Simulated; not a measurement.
# Nb2Si2O8, a composed functional: a self-consistent calculation at fixed positions

Program: an electronic-structure code (development build), plane waves with its own PAW datasets. The cell is disordered. It was generated, and needn't be a real material.

## Input

Lengths are in Å, energies in eV and positions fractional. Keys for the starting density, mixing and convergence are left out.

```yaml
crystal:
  lattice:
    - [5.805772, -0.161647, 0.201716]
    - [-0.207687, 5.239986, 0.852294]
    - [-1.302884, 0.916273, 4.283884]
  atoms:
    - { symbol: Nb, position: [0.832967, 0.977554, 0.760972] }
    - { symbol: Nb, position: [0.703879, 0.583712, 0.384429] }
    - { symbol: Si, position: [0.424555, 0.017907, 0.939468] }
    - { symbol: Si, position: [0.99186, 0.450043, 0.065922] }
    - { symbol: O, position: [0.15935, 0.170765, 0.513221] }
    - { symbol: O, position: [0.187225, 0.814977, 0.210175] }
    - { symbol: O, position: [0.358248, 0.332441, 0.197886] }
    - { symbol: O, position: [0.449153, 0.563794, 0.818707] }
    - { symbol: O, position: [0.683975, 0.24068, 0.137335] }
    - { symbol: O, position: [0.182904, 0.336028, 0.805401] }
    - { symbol: O, position: [0.116405, 0.68752, 0.592409] }
    - { symbol: O, position: [0.303247, 0.484383, 0.464325] }
kpoints:
  mp_grid: { grid: [3, 4, 4], shift: [0.5, 0.0, 0.0] }
magnetization:
  spin_polarized: false
scf:
  occupations: { method: fermi_dirac }
  lower_state_search: "off"
hamiltonian:
  pseudopotentials: { kind: paw }
  xc: { exchange: { pbe: 0.23, b88: 0.77 }, correlation: pbesol }
basis:
  ecutwfc: 420
```

## Result

- Free energy: -14948.8870 eV per cell, -1245.7406 eV per atom (its zero depends on the PAW datasets)
- Energy extrapolated to zero smearing: -14948.7424 eV per cell
- Valence electrons: 82
- k-points at the start of the run: 26
- Spin: not polarised

Electrons near each atom are the smooth valence density's integral over a sphere (radii in Å: Nb 1.40, Si 1.40, O 0.95). The spheres may overlap, only waves up to 11 Å⁻¹ are summed, and the values aren't ionic charges.

| Atom | Electrons |
|---|---|
| Nb 1 | 11.04 |
| Nb 2 | 11.11 |
| Si 3 | 3.39 |
| Si 4 | 3.50 |
| O 5 | 5.59 |
| O 6 | 5.52 |
| O 7 | 5.51 |
| O 8 | 5.42 |
| O 9 | 5.55 |
| O 10 | 5.61 |
| O 11 | 5.46 |
| O 12 | 5.53 |

Long-wave Fourier components of the smooth valence density, as its integral over the cell times exp(-iG·r), in electrons:

| h k l | d, Å | Re | Im |
|---|---|---|---|
| 1 0 0 | 5.612 | 1.21 | -6.22 |
| 0 1 0 | 4.955 | -11.1 | -2.31 |
| 0 0 1 | 4.126 | -6.58 | 0.72 |
| 0 1 1 | 3.934 | 5.22 | 1.71 |
| 1 0 -1 | 3.818 | -5.51 | -3.57 |
| 1 1 0 | 3.781 | 5.93 | 10.2 |
| 1 -1 0 | 3.651 | 13.7 | 3.93 |
| 1 -1 -1 | 3.603 | 9.90 | -4.88 |
| 1 0 1 | 2.983 | -4.20 | 10.3 |
| 1 1 1 | 2.940 | -3.28 | 1.83 |
| 2 0 0 | 2.806 | -17.6 | -5.32 |
| 0 1 -1 | 2.729 | 6.92 | -9.65 |
| 1 1 -1 | 2.657 | 8.44 | 5.12 |
| 2 0 -1 | 2.654 | 11.2 | -0.78 |

This state isn't known to be the ground state.
